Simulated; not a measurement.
# Sr2H2I2, a composed functional: a self-consistent calculation at fixed positions

Program: an electronic-structure code (development build), plane waves with its own PAW datasets. The cell is a slab in vacuum. It was generated, and needn't be a real material.

## Input

Lengths are in Å, energies in eV and positions fractional. Keys for the starting density, mixing and convergence are left out.

```yaml
crystal:
  lattice:
    - [8.442972, 0.0, 0.0]
    - [-0.065678, -4.339855, 0.0]
    - [0.0, 0.0, 11.843718]
  atoms:
    - { symbol: Sr, position: [0.218127, 0.50299, 0.099925] }
    - { symbol: Sr, position: [0.803549, 0.964447, 0.275015] }
    - { symbol: H, position: [0.026533, 0.04179, 0.102651] }
    - { symbol: H, position: [0.000415, 0.528756, 0.294019] }
    - { symbol: I, position: [0.681855, 0.474381, 0.098649] }
    - { symbol: I, position: [0.330098, 0.990305, 0.303438] }
kpoints:
  mp_grid: { grid: [2, 4, 1], shift: [0.5, 0.5, 0.0] }
magnetization:
  spin_polarized: false
scf:
  occupations: { method: fermi_dirac }
  lower_state_search: "off"
hamiltonian:
  pseudopotentials: { kind: paw }
  xc: { exchange: { pbe: 0.74, slater: 0.26 }, correlation: pbesol }
basis:
  ecutwfc: 420
```

## Result

- Free energy: -21996.8319 eV per cell, -3666.1386 eV per atom (its zero depends on the PAW datasets)
- Energy extrapolated to zero smearing: -21996.8319 eV per cell
- Valence electrons: 56
- k-points at the start of the run: 4
- Spin: not polarised

Electrons near each atom are the smooth valence density's integral over a sphere (radii in Å: Sr 1.40, H 0.66, I 1.40). The spheres may overlap, only waves up to 11 Å⁻¹ are summed, and the values aren't ionic charges.

| Atom | Electrons |
|---|---|
| Sr 1 | 7.92 |
| Sr 2 | 7.95 |
| H 3 | 0.58 |
| H 4 | 0.57 |
| I 5 | 15.13 |
| I 6 | 15.09 |

Long-wave Fourier components of the smooth valence density, as the integral over the cell of the density times exp(-iG·r), in electrons:

| h k l | d, Å | Re | Im |
|---|---|---|---|
| 0 0 1 | 11.844 | 14.5 | -41.4 |
| 1 0 0 | 8.442 | -7.52 | 0.05 |
| 1 0 1 | 6.874 | -3.21 | 13.7 |
| 1 0 -1 | 6.874 | 0.67 | 2.96 |
| 0 0 2 | 5.922 | -12.5 | -10.3 |
| 1 0 2 | 4.848 | 11.7 | 5.44 |
| 1 0 -2 | 4.848 | -9.63 | 4.90 |
| 0 1 0 | 4.340 | -0.03 | 0.15 |
| 2 0 0 | 4.221 | -23.9 | 2.28 |
| 0 1 1 | 4.075 | -18.0 | -8.79 |
| 0 1 -1 | 4.075 | -19.9 | 4.26 |
| 2 0 1 | 3.976 | -1.11 | 3.51 |
| 2 0 -1 | 3.976 | -14.4 | -31.3 |
| 0 0 3 | 3.948 | 8.03 | -5.76 |

This state isn't known to be the ground state.
